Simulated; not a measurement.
# AgS, a composed functional: a self-consistent calculation at fixed positions

Program: an electronic-structure code (development build), plane waves with its own PAW datasets. The cell is a known structure type with other elements put in, then strained and with its atoms displaced. It was generated, and needn't be a real material.

## Input

Lengths are in Å, energies in eV and positions fractional. Keys for the starting density, mixing and convergence are left out.

```yaml
crystal:
  lattice:
    - [0.008522, 2.684412, 2.701834]
    - [2.682349, 0.022878, 2.687478]
    - [2.695138, 2.682845, 0.01009]
  atoms:
    - { symbol: Ag, position: [0.059569, 0.943819, 0.979461] }
    - { symbol: S, position: [0.323142, 0.19156, 0.256669] }
kpoints:
  mp_grid: { grid: [4, 4, 4], shift: [0, 0, 0] }
magnetization:
  spin_polarized: false
scf:
  occupations: { method: fermi_dirac }
hamiltonian:
  pseudopotentials: { kind: paw }
  xc:
    exchange: hjs_pbesol
    correlation: pbesol
    exx: { coeff: 0.301, omega: 0.253 }
basis:
  ecutwfc: 420
```

## Result

The hybrid ran on the mesh above. Its free energy and density were then corrected to a 6×6×6 mesh, by adding the change that a PBEsol run showed between the two meshes.

- Free energy: -8439.2989 eV per cell, -4219.6494 eV per atom (its zero depends on the PAW datasets)
- Valence electrons: 25
- k-points at the start of the run: 36
- Spin: not polarised

Electrons near each atom are the smooth valence density's integral over a sphere (radii in Å: Ag 1.40, S 1.32). The spheres may overlap, only waves up to 11 Å⁻¹ are summed, and the values aren't ionic charges.

| Atom | Electrons |
|---|---|
| Ag 1 | 18.48 |
| S 2 | 5.58 |

Long-wave Fourier components of the smooth valence density, as its integral over the cell times exp(-iG·r), in electrons:

| h k l | d, Å | Re | Im |
|---|---|---|---|
| 1 1 1 | 3.113 | 13.2 | 4.11 |
| 1 0 0 | 3.100 | 10.8 | -7.14 |
| 0 0 1 | 3.097 | 12.6 | -1.05 |
| 0 1 0 | 3.078 | 13.0 | 1.92 |
| 1 1 0 | 2.689 | 9.49 | -0.05 |
| 0 1 1 | 2.684 | 8.27 | 4.70 |
| 1 0 1 | 2.672 | 9.36 | -1.79 |
| 2 1 1 | 1.904 | 8.01 | -2.38 |
| 1 0 -1 | 1.901 | 7.37 | -4.00 |
| 1 1 2 | 1.901 | 8.14 | 1.73 |
| 1 2 1 | 1.898 | 7.51 | 3.59 |
| 0 1 -1 | 1.887 | 8.03 | 1.94 |
| 1 -1 0 | 1.886 | 6.13 | -5.53 |
| 2 2 1 | 1.625 | 5.85 | 0.40 |

This state isn't known to be the ground state.
